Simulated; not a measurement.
# KH, r2SCAN: a self-consistent calculation at fixed positions

Program: an electronic-structure code (development build), plane waves with its own PAW datasets. The cell is strained, with displaced atoms. It was generated, and needn't be a real material.

## Input

Lengths are in Å, energies in eV and positions fractional. Keys for the starting density, mixing and convergence are left out.

```yaml
crystal:
  lattice:
    - [0.040337, 2.791272, 2.714465]
    - [2.96932, -0.026671, 2.781472]
    - [2.940222, 2.82918, 0.002428]
  atoms:
    - { symbol: K, position: [0.009851, 0.033542, 0.055331] }
    - { symbol: H, position: [0.470977, 0.490453, 0.529132] }
kpoints:
  mp_grid: { grid: [6, 5, 6], shift: [0.5, 0.5, 0.5] }
magnetization:
  spin_polarized: false
scf:
  occupations: { method: fermi_dirac, width: 0.0347 }
  lower_state_search: "off"
hamiltonian:
  pseudopotentials: { kind: paw }
  xc: r2scan
basis:
  ecutwfc: 500
```

## Result

- Free energy: -1558.9445 eV per cell, -779.4722 eV per atom (its zero depends on the PAW datasets)
- Energy extrapolated to zero smearing: -1558.9445 eV per cell
- Valence electrons: 10
- k-points at the start of the run: 90
- Spin: not polarised

Electrons near each atom are the smooth valence density's integral over a sphere (radii in Å: K 1.40, H 0.66). The spheres may overlap, only waves up to 11 Å⁻¹ are summed, and the values aren't ionic charges.

| Atom | Electrons |
|---|---|
| K 1 | 7.84 |
| H 2 | 0.62 |

Long-wave Fourier components of the smooth valence density, as its integral over the cell times exp(-iG·r), in electrons:

| h k l | d, Å | Re | Im |
|---|---|---|---|
| 0 1 0 | 3.318 | 4.44 | -1.20 |
| 1 1 1 | 3.274 | 3.51 | -3.21 |
| 0 0 1 | 3.273 | 4.20 | -1.69 |
| 1 0 0 | 3.213 | 4.46 | -0.49 |
| 0 1 1 | 2.934 | 5.06 | -2.74 |
| 1 0 1 | 2.823 | 5.21 | -1.91 |
| 1 1 0 | 2.746 | 5.25 | -1.06 |
| 1 1 2 | 2.039 | 2.19 | -2.57 |
| 1 -1 0 | 2.030 | 3.45 | 0.51 |
| 1 2 1 | 2.030 | 2.50 | -2.18 |
| 0 1 -1 | 1.992 | 3.32 | 0.51 |
| 1 0 -1 | 1.981 | 3.18 | 0.97 |
| 2 1 1 | 1.946 | 2.58 | -1.65 |
| 0 2 1 | 1.766 | 1.28 | -1.54 |

This state isn't known to be the ground state.
